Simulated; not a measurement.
# Fe5Y, a composed functional: a self-consistent calculation at fixed positions

Program: an electronic-structure code (development build), plane waves with its own PAW datasets. The cell is strained, with displaced atoms. It was generated, and needn't be a real material.

## Input

Lengths are in Å, energies in eV and positions fractional. Keys for the starting density, mixing and convergence are left out.

```yaml
crystal:
  lattice:
    - [2.460301, 4.254319, 0.036561]
    - [-2.450098, 4.248428, -0.017356]
    - [0.044949, 0.009244, 4.059242]
  atoms:
    - { symbol: Fe, position: [0.432034, 0.551341, 0.497289], spin: 4.0 }
    - { symbol: Fe, position: [0.527979, 0.98437, 0.490179], spin: 4.0 }
    - { symbol: Fe, position: [0.001194, 0.46178, 0.476634], spin: 4.0 }
    - { symbol: "Y", position: [0.013321, 0.9798, 0.963213] }
    - { symbol: Fe, position: [0.358019, 0.351436, 0.976988], spin: 4.0 }
    - { symbol: Fe, position: [0.675295, 0.681536, 0.964723], spin: 4.0 }
kpoints:
  mp_grid: { grid: [4, 4, 5], shift: [0, 0, 0] }
magnetization:
  spin_polarized: true
scf:
  occupations: { method: fermi_dirac, width: 0.0407 }
hamiltonian:
  pseudopotentials: { kind: paw }
  xc: { exchange: pbesol, correlation: pbesol, exx: { coeff: 0.061 } }
basis:
  ecutwfc: 420
```

## Result

- Free energy: -26051.7364 eV per cell, -4341.9561 eV per atom (its zero depends on the PAW datasets)
- Energy extrapolated to zero smearing: -26051.7307 eV per cell
- Valence electrons: 91
- k-points at the start of the run: 42
- Spin: collinear
- Total spin moment of the cell: about 11.9 μB

Electrons near each atom are the smooth valence density's integral over a sphere (radii in Å: Fe 1.40, Y 1.40). The spheres may overlap, only waves up to 11 Å⁻¹ are summed, and the values aren't ionic charges. The spin moments are the program's own, from other spheres that don't overlap.

| Atom | Electrons | Spin moment, μB |
|---|---|---|
| Fe 1 | 16.03 | 2.47 |
| Fe 2 | 15.96 | 2.54 |
| Fe 3 | 15.88 | 2.61 |
| Y 4 | 9.07 | -0.19 |
| Fe 5 | 15.94 | 2.46 |
| Fe 6 | 15.94 | 2.46 |

Long-wave Fourier components of the smooth valence density, as its integral over the cell times exp(-iG·r), in electrons:

| h k l | d, Å | Re | Im |
|---|---|---|---|
| 1 0 0 | 4.256 | -19.2 | -2.42 |
| 1 1 0 | 4.251 | -17.4 | 2.16 |
| 0 1 0 | 4.247 | -18.7 | 4.75 |
| 0 0 1 | 4.059 | -6.54 | 3.48 |
| 1 0 1 | 2.969 | 2.43 | 1.74 |
| 0 1 -1 | 2.959 | 5.50 | -0.64 |
| 1 1 1 | 2.942 | 6.25 | 4.25 |
| 1 1 -1 | 2.929 | 6.18 | 1.60 |
| 0 1 1 | 2.910 | 2.67 | -0.14 |
| 1 0 -1 | 2.906 | 3.96 | 5.26 |
| 2 1 0 | 2.457 | 14.3 | -16.1 |
| 1 -1 0 | 2.455 | 11.9 | 11.1 |
| 1 2 0 | 2.452 | 12.1 | 0.97 |
| 2 0 0 | 2.128 | 18.9 | 4.48 |

This state isn't known to be the ground state.
